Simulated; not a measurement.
# Ge2MnPd4, r2SCAN: a self-consistent calculation at fixed positions

Program: an electronic-structure code (development build), plane waves with its own PAW datasets. The cell is a crystal's, with a point defect. It was generated, and needn't be a real material.

## Input

Lengths are in Å, energies in eV and positions fractional. Keys for the starting density, mixing and convergence are left out.

```yaml
crystal:
  lattice:
    - [-2.998426, 0.016328, 2.943742]
    - [3.086272, -0.085859, 3.031588]
    - [-0.102187, 5.96405, -0.06953]
  atoms:
    - { symbol: Ge, position: [0.922091, 0.984147, 0.439165] }
    - { symbol: Ge, position: [0.463403, 0.531354, 0.999756] }
    - { symbol: Mn, position: [0.992169, 0.03836, 0.048851] }
    - { symbol: Pd, position: [0.046787, 0.518386, 0.253591] }
    - { symbol: Pd, position: [0.421648, 0.931506, 0.754261] }
    - { symbol: Pd, position: [0.009107, 0.521539, 0.748203] }
    - { symbol: Pd, position: [0.528777, 0.984085, 0.243127] }
kpoints:
  mp_grid: { grid: [4, 4, 3], shift: [0.0, 0.0, 0.0] }
magnetization:
  spin_polarized: false
scf:
  occupations: { method: fermi_dirac }
  lower_state_search: "off"
hamiltonian:
  pseudopotentials: { kind: paw }
  xc: r2scan
basis:
  ecutwfc: 500
```

## Result

- Free energy: -40449.5428 eV per cell, -5778.5061 eV per atom (its zero depends on the PAW datasets)
- Energy extrapolated to zero smearing: -40449.4223 eV per cell
- Valence electrons: 115
- k-points at the start of the run: 26
- Spin: not polarised

Electrons near each atom are the smooth valence density's integral over a sphere (radii in Å: Ge 1.40, Mn 1.40, Pd 1.40). The spheres may overlap, only waves up to 11 Å⁻¹ are summed, and the values aren't ionic charges.

| Atom | Electrons |
|---|---|
| Ge 1 | 13.86 |
| Ge 2 | 13.46 |
| Mn 3 | 14.95 |
| Pd 4 | 17.70 |
| Pd 5 | 17.43 |
| Pd 6 | 17.38 |
| Pd 7 | 17.96 |

Long-wave Fourier components of the smooth valence density, as its integral over the cell times exp(-iG·r), in electrons:

| h k l | d, Å | Re | Im |
|---|---|---|---|
| 0 0 1 | 5.960 | 14.3 | -8.68 |
| 0 1 0 | 4.323 | 11.0 | 11.5 |
| 1 0 0 | 4.201 | 12.5 | -5.81 |
| 0 1 -1 | 3.568 | -3.26 | 7.09 |
| 1 0 1 | 3.446 | -1.65 | -11.4 |
| 0 1 1 | 3.434 | -12.8 | -9.61 |
| 1 0 -1 | 3.422 | -16.5 | -1.31 |
| 1 -1 0 | 3.040 | -18.5 | 14.5 |
| 1 1 0 | 2.986 | -12.8 | 2.29 |
| 0 0 2 | 2.980 | -21.4 | 0.61 |
| 1 -1 1 | 2.745 | 17.6 | -3.31 |
| 1 1 -1 | 2.694 | -2.16 | -4.27 |
| 1 -1 -1 | 2.672 | 0.35 | 9.74 |
| 1 1 1 | 2.646 | 23.3 | -8.60 |

This state isn't known to be the ground state.
